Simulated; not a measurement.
# Ce4Sb2, PBE: a self-consistent calculation at fixed positions

Program: an electronic-structure code (development build), plane waves with its own PAW datasets. The cell matches entry 8100588 of the Crystallography Open Database, at 1.047 times its volume per atom.

## Input

Lengths are in Å, energies in eV and positions fractional. Keys for the starting density, mixing and convergence are left out.

```yaml
crystal:
  lattice:
    - [0.0, 4.608449, 0.0]
    - [4.608449, 0.0, 0.0]
    - [2.304224, 2.304224, -9.069139]
  atoms:
    - { symbol: Ce, position: [0.5, 0.0, 0.0] }
    - { symbol: Ce, position: [0.0, 0.5, 0.0] }
    - { symbol: Ce, position: [0.17903, 0.17903, 0.64194] }
    - { symbol: Ce, position: [0.82097, 0.82097, 0.35806] }
    - { symbol: Sb, position: [0.36247, 0.36247, 0.27506] }
    - { symbol: Sb, position: [0.63753, 0.63753, 0.72494] }
kpoints:
  mp_grid: { grid: [4, 4, 2], shift: [0.5, 0.5, 0.0] }
magnetization:
  spin_polarized: false
scf:
  occupations: { method: fermi_dirac }
  lower_state_search: "off"
hamiltonian:
  pseudopotentials: { kind: paw }
  xc: pbe
basis:
  ecutwfc: 420
```

## Result

- Free energy: -39275.9419 eV per cell, -6545.9903 eV per atom (its zero depends on the PAW datasets)
- Energy extrapolated to zero smearing: -39275.4568 eV per cell
- Valence electrons: 78
- k-points at the start of the run: 12
- Spin: not polarised

Electrons near each atom are the smooth valence density's integral over a sphere (radii in Å: Ce 1.40, Sb 1.40). The spheres may overlap, only waves up to 11 Å⁻¹ are summed, and the values aren't ionic charges.

| Atom | Electrons |
|---|---|
| Ce 1 | 9.44 |
| Ce 2 | 9.44 |
| Ce 3 | 9.25 |
| Ce 4 | 9.25 |
| Sb 5 | 13.20 |
| Sb 6 | 13.20 |

Long-wave Fourier components of the smooth valence density, as its integral over the cell times exp(-iG·r), in electrons:

| h k l | d, Å | Re | Im |
|---|---|---|---|
| 0 0 1 | 9.069 | 3.60 | 0.00 |
| 0 0 2 | 4.535 | -10.1 | 0.00 |
| 0 1 0 | 4.466 | -8.52 | 0.00 |
| 1 0 0 | 4.466 | -8.52 | 0.00 |
| 0 1 1 | 4.466 | -8.52 | 0.00 |
| 1 0 1 | 4.466 | -8.52 | 0.00 |
| 0 1 -1 | 3.665 | 5.91 | 0.00 |
| 1 0 -1 | 3.665 | 5.91 | 0.00 |
| 0 1 2 | 3.665 | 5.91 | 0.00 |
| 1 0 2 | 3.665 | 5.91 | 0.00 |
| 1 -1 0 | 3.259 | 19.1 | 0.00 |
| 1 1 1 | 3.259 | 19.1 | 0.00 |
| 1 1 0 | 3.067 | -18.1 | 0.00 |
| 1 1 2 | 3.067 | -18.1 | 0.00 |

This state isn't known to be the ground state.
